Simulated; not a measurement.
# Pb4F2O2Cl2, r2SCAN: a self-consistent calculation at fixed positions

Program: an electronic-structure code (development build), plane waves with its own PAW datasets. The cell is a crystal's, with a point defect. It was generated, and needn't be a real material.

## Input

Lengths are in Å, energies in eV and positions fractional. Keys for the starting density, mixing and convergence are left out.

```yaml
crystal:
  lattice:
    - [-5.838797, -0.010305, 0.022847]
    - [-0.01026, -5.759561, -0.02514]
    - [-0.019777, 2.907307, 6.368974]
  atoms:
    - { symbol: Pb, position: [0.51047, 0.236665, 0.502924] }
    - { symbol: F, position: [0.505381, 0.721345, 0.47673] }
    - { symbol: O, position: [0.008965, 0.262499, 0.504269] }
    - { symbol: O, position: [0.986394, 0.75103, 0.484544] }
    - { symbol: Cl, position: [0.785187, 0.26501, 0.002225] }
    - { symbol: Cl, position: [0.22365, 0.752533, 0.999522] }
    - { symbol: Pb, position: [0.771229, 0.921776, 0.304766] }
    - { symbol: F, position: [0.210392, 0.400562, 0.307743] }
    - { symbol: Pb, position: [0.7882, 0.619436, 0.718976] }
    - { symbol: Pb, position: [0.204953, 0.111056, 0.720912] }
kpoints:
  mp_grid: { grid: [3, 4, 3], shift: [0.0, 0.0, 0.0] }
magnetization:
  spin_polarized: false
scf:
  occupations: { method: fermi_dirac }
  lower_state_search: "off"
hamiltonian:
  pseudopotentials: { kind: paw }
  xc: r2scan
basis:
  ecutwfc: 500
```

## Result

- Free energy: -52601.5205 eV per cell, -5260.1521 eV per atom (its zero depends on the PAW datasets)
- Energy extrapolated to zero smearing: -52601.4895 eV per cell
- Valence electrons: 96
- k-points at the start of the run: 19
- Spin: not polarised

Electrons near each atom are the smooth valence density's integral over a sphere (radii in Å: Pb 1.40, F 0.96, O 0.95, Cl 1.28). The spheres may overlap, only waves up to 11 Å⁻¹ are summed, and the values aren't ionic charges.

| Atom | Electrons |
|---|---|
| Pb 1 | 12.26 |
| F 2 | 6.66 |
| O 3 | 5.55 |
| O 4 | 5.50 |
| Cl 5 | 6.13 |
| Cl 6 | 6.13 |
| Pb 7 | 12.13 |
| F 8 | 6.57 |
| Pb 9 | 11.92 |
| Pb 10 | 11.90 |

Long-wave Fourier components of the smooth valence density, as its integral over the cell times exp(-iG·r), in electrons:

| h k l | d, Å | Re | Im |
|---|---|---|---|
| 0 0 1 | 6.356 | -28.3 | 4.34 |
| 1 0 0 | 5.839 | 4.59 | 5.89 |
| 0 1 -1 | 5.263 | -3.65 | 7.32 |
| 0 1 0 | 5.229 | 3.44 | -2.70 |
| 1 0 1 | 4.317 | 8.86 | 0.25 |
| 1 0 -1 | 4.283 | 2.07 | -4.95 |
| 1 1 -1 | 3.909 | -10.3 | -1.92 |
| 1 -1 1 | 3.909 | 11.6 | 5.38 |
| 1 1 0 | 3.908 | -10.7 | 1.57 |
| 1 -1 0 | 3.883 | 10.8 | -3.17 |
| 0 1 -2 | 3.427 | 0.03 | -4.83 |
| 0 1 1 | 3.399 | 1.26 | 0.39 |
| 0 0 2 | 3.178 | 5.09 | 4.78 |
| 1 -1 2 | 2.961 | -32.2 | 0.01 |

This state isn't known to be the ground state.
